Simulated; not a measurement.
# MgCH4, PBE: a self-consistent calculation at fixed positions

Program: an electronic-structure code (development build), plane waves with its own PAW datasets. The system is an isolated atom, molecule or cluster in a periodic box.

## Input

Lengths are in Å, energies in eV and positions fractional. Keys for the starting density, mixing and convergence are left out.

```yaml
crystal:
  lattice:
    - [12.909742, 0.0, 0.0]
    - [0.0, 12.923703, 0.0]
    - [0.0, 0.0, 15.177445]
  atoms:
    - { symbol: Mg, position: [0.534264178, 0.470615369, 0.469881387] }
    - { symbol: C, position: [0.487572464, 0.519007651, 0.597589806] }
    - { symbol: H, position: [0.427530658, 0.572931204, 0.592085574] }
    - { symbol: H, position: [0.464344575, 0.451747516, 0.636347863] }
    - { symbol: H, position: [0.557569937, 0.553374182, 0.627468269] }
    - { symbol: H, position: [0.572469342, 0.427068796, 0.363652137] }
kpoints:
  mp_grid: { grid: [1, 1, 1], shift: [0.0, 0.0, 0.0] }
magnetization:
  spin_polarized: false
scf:
  occupations: { method: gaussian, width: 0.1254 }
  lower_state_search: "off"
hamiltonian:
  pseudopotentials: { kind: paw }
  xc: pbe
basis:
  ecutwfc: 420
```

## Result

- Free energy: -2237.3327 eV per cell, -372.8888 eV per atom (its zero depends on the PAW datasets)
- Energy extrapolated to zero smearing: -2237.3327 eV per cell
- Valence electrons: 18
- k-points at the start of the run: 1
- Spin: not polarised

Electrons near each atom are the smooth valence density's integral over a sphere (radii in Å: Mg 1.40, C 1.06, H 0.66). The spheres may overlap, only waves up to 11 Å⁻¹ are summed, and the values aren't ionic charges.

| Atom | Electrons |
|---|---|
| Mg 1 | 8.98 |
| C 2 | 4.42 |
| H 3 | 0.92 |
| H 4 | 0.86 |
| H 5 | 0.85 |
| H 6 | 0.61 |

Long-wave Fourier components of the smooth valence density, as its integral over the cell times exp(-iG·r), in electrons:

| h k l | d, Å | Re | Im |
|---|---|---|---|
| 0 0 1 | 15.177 | -15.5 | 1.63 |
| 0 1 0 | 12.924 | -17.1 | -1.32 |
| 1 0 0 | 12.910 | -17.0 | 1.92 |
| 0 1 1 | 9.840 | 13.5 | -0.34 |
| 0 1 -1 | 9.840 | 16.0 | 2.81 |
| 1 0 1 | 9.834 | 15.8 | -3.36 |
| 1 0 -1 | 9.834 | 13.6 | -0.15 |
| 1 1 0 | 9.133 | 16.8 | -0.57 |
| 1 -1 0 | 9.133 | 15.5 | -3.08 |
| 1 1 1 | 7.826 | -14.5 | 1.79 |
| 1 1 -1 | 7.826 | -14.7 | -0.79 |
| 1 -1 1 | 7.826 | -15.6 | 4.66 |
| 1 -1 -1 | 7.826 | -11.3 | 1.07 |
| 0 0 2 | 7.589 | 9.59 | -1.88 |

This state isn't known to be the ground state.
